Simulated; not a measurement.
# N2Ba4H2Sn, a composed functional: a self-consistent calculation at fixed positions

Program: an electronic-structure code (development build), plane waves with its own PAW datasets. The cell is a crystal's, with a point defect. It was generated, and needn't be a real material.

## Input

Lengths are in Å, energies in eV and positions fractional. Keys for the starting density, mixing and convergence are left out.

```yaml
crystal:
  lattice:
    - [6.906366, 3.722388, -0.250639]
    - [-2.257555, 3.645196, 0.274258]
    - [1.85682, 1.521031, 6.763144]
  atoms:
    - { symbol: "N", position: [0.011432, 0.510455, 0.49185] }
    - { symbol: "N", position: [0.489504, 0.017936, 0.500739] }
    - { symbol: Ba, position: [0.255005, 0.506363, 0.718454] }
    - { symbol: Ba, position: [0.77192, 0.993852, 0.717817] }
    - { symbol: Ba, position: [0.228181, 0.99207, 0.279671] }
    - { symbol: Ba, position: [0.735915, 0.476279, 0.283409] }
    - { symbol: H, position: [0.999763, 0.998144, 0.98944] }
    - { symbol: H, position: [0.501931, 0.494165, 0.982304] }
    - { symbol: Sn, position: [0.127438, 0.545996, 0.088395] }
kpoints:
  mp_grid: { grid: [3, 4, 3], shift: [0.5, 0.0, 0.5] }
magnetization:
  spin_polarized: false
scf:
  occupations: { method: fermi_dirac }
  lower_state_search: "off"
hamiltonian:
  pseudopotentials: { kind: paw }
  xc: { exchange: b88, correlation: pbe }
total_charge: -1
basis:
  ecutwfc: 420
```

## Result

- Free energy: -30728.1919 eV per cell, -3414.2435 eV per atom (its zero depends on the PAW datasets)
- Energy extrapolated to zero smearing: -30728.1197 eV per cell
- Valence electrons: 67
- k-points at the start of the run: 19
- Spin: not polarised

Electrons near each atom are the smooth valence density's integral over a sphere (radii in Å: N 1.02, Ba 1.40, H 0.66, Sn 1.40). The spheres may overlap, only waves up to 11 Å⁻¹ are summed, and the values aren't ionic charges.

| Atom | Electrons |
|---|---|
| N 1 | 4.58 |
| N 2 | 4.53 |
| Ba 3 | 7.57 |
| Ba 4 | 7.40 |
| Ba 5 | 7.62 |
| Ba 6 | 7.49 |
| H 7 | 0.56 |
| H 8 | 0.58 |
| Sn 9 | 12.70 |

Long-wave Fourier components of the smooth valence density, as its integral over the cell times exp(-iG·r), in electrons:

| h k l | d, Å | Re | Im |
|---|---|---|---|
| 1 0 0 | 7.457 | 10.0 | -9.91 |
| 0 0 1 | 6.793 | -3.38 | -6.64 |
| 1 0 1 | 6.026 | 2.52 | -11.2 |
| 1 0 -1 | 4.395 | 10.2 | -2.16 |
| 0 1 0 | 4.253 | -10.1 | 2.57 |
| 1 -1 0 | 3.860 | -14.3 | 3.97 |
| 0 1 1 | 3.833 | -7.48 | 7.61 |
| 2 0 1 | 3.796 | -12.0 | -8.03 |
| 2 0 0 | 3.728 | -9.12 | -10.2 |
| 1 1 0 | 3.547 | -7.99 | 9.12 |
| 1 1 1 | 3.533 | -7.48 | 7.74 |
| 1 0 2 | 3.526 | -3.93 | -9.03 |
| 1 -1 1 | 3.419 | -11.9 | 9.50 |
| 0 1 -1 | 3.413 | -8.09 | -2.28 |

This state isn't known to be the ground state.
